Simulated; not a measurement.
# MoO6CoSr2, a composed functional: a self-consistent calculation at fixed positions

Program: an electronic-structure code (development build), plane waves with its own PAW datasets. The cell matches entry 1541625 of the Crystallography Open Database, at 0.996 times its volume per atom.

## Input

Lengths are in Å, energies in eV and positions fractional. Keys for the starting density, mixing and convergence are left out.

```yaml
crystal:
  lattice:
    - [0.0, 3.953252, 3.953252]
    - [3.953252, 0.0, 3.953252]
    - [3.953252, 3.953252, 0.0]
  atoms:
    - { symbol: Mo, position: [0.0, 0.0, 0.0] }
    - { symbol: O, position: [0.75, 0.25, 0.25] }
    - { symbol: O, position: [0.25, 0.75, 0.25] }
    - { symbol: O, position: [0.25, 0.75, 0.75] }
    - { symbol: O, position: [0.75, 0.25, 0.75] }
    - { symbol: O, position: [0.25, 0.25, 0.75] }
    - { symbol: O, position: [0.75, 0.75, 0.25] }
    - { symbol: Co, position: [0.5, 0.5, 0.5] }
    - { symbol: Sr, position: [0.25, 0.25, 0.25] }
    - { symbol: Sr, position: [0.75, 0.75, 0.75] }
kpoints:
  mp_grid: { grid: [4, 4, 4], shift: [0.0, 0.0, 0.0] }
magnetization:
  spin_polarized: false
scf:
  occupations: { method: fermi_dirac, width: 0.069 }
  lower_state_search: "off"
hamiltonian:
  pseudopotentials: { kind: paw }
  xc: { exchange: { slater: 0.62, rpw86: 0.38 }, correlation: lda }
basis:
  ecutwfc: 420
```

## Result

- Free energy: -20450.8048 eV per cell, -2045.0805 eV per atom (its zero depends on the PAW datasets)
- Energy extrapolated to zero smearing: -20450.7579 eV per cell
- Valence electrons: 87
- k-points at the start of the run: 8
- Spin: not polarised

Electrons near each atom are the smooth valence density's integral over a sphere (radii in Å: Mo 1.40, O 0.95, Co 1.39, Sr 1.40). The spheres may overlap, only waves up to 11 Å⁻¹ are summed, and the values aren't ionic charges.

| Atom | Electrons |
|---|---|
| Mo 1 | 13.32 |
| O 2 | 5.69 |
| O 3 | 5.69 |
| O 4 | 5.69 |
| O 5 | 5.69 |
| O 6 | 5.69 |
| O 7 | 5.69 |
| Co 8 | 17.27 |
| Sr 9 | 8.02 |
| Sr 10 | 8.02 |

Long-wave Fourier components of the smooth valence density, as its integral over the cell times exp(-iG·r), in electrons:

| h k l | d, Å | Re | Im |
|---|---|---|---|
| 0 0 1 | 4.565 | -4.30 | 0.00 |
| 0 1 0 | 4.565 | -4.30 | 0.00 |
| 1 0 0 | 4.565 | -4.30 | 0.00 |
| 1 1 1 | 4.565 | -4.30 | 0.00 |
| 0 1 1 | 3.953 | 21.5 | 0.00 |
| 1 0 1 | 3.953 | 21.5 | 0.00 |
| 1 1 0 | 3.953 | 21.5 | 0.00 |
| 0 1 -1 | 2.795 | 18.9 | 0.00 |
| 1 0 -1 | 2.795 | 18.9 | 0.00 |
| 1 1 2 | 2.795 | 18.9 | 0.00 |
| 1 2 1 | 2.795 | 18.9 | 0.00 |
| 1 -1 0 | 2.795 | 18.9 | 0.00 |
| 2 1 1 | 2.795 | 18.9 | 0.00 |
| 0 1 2 | 2.384 | -5.23 | 0.00 |

This state isn't known to be the ground state.
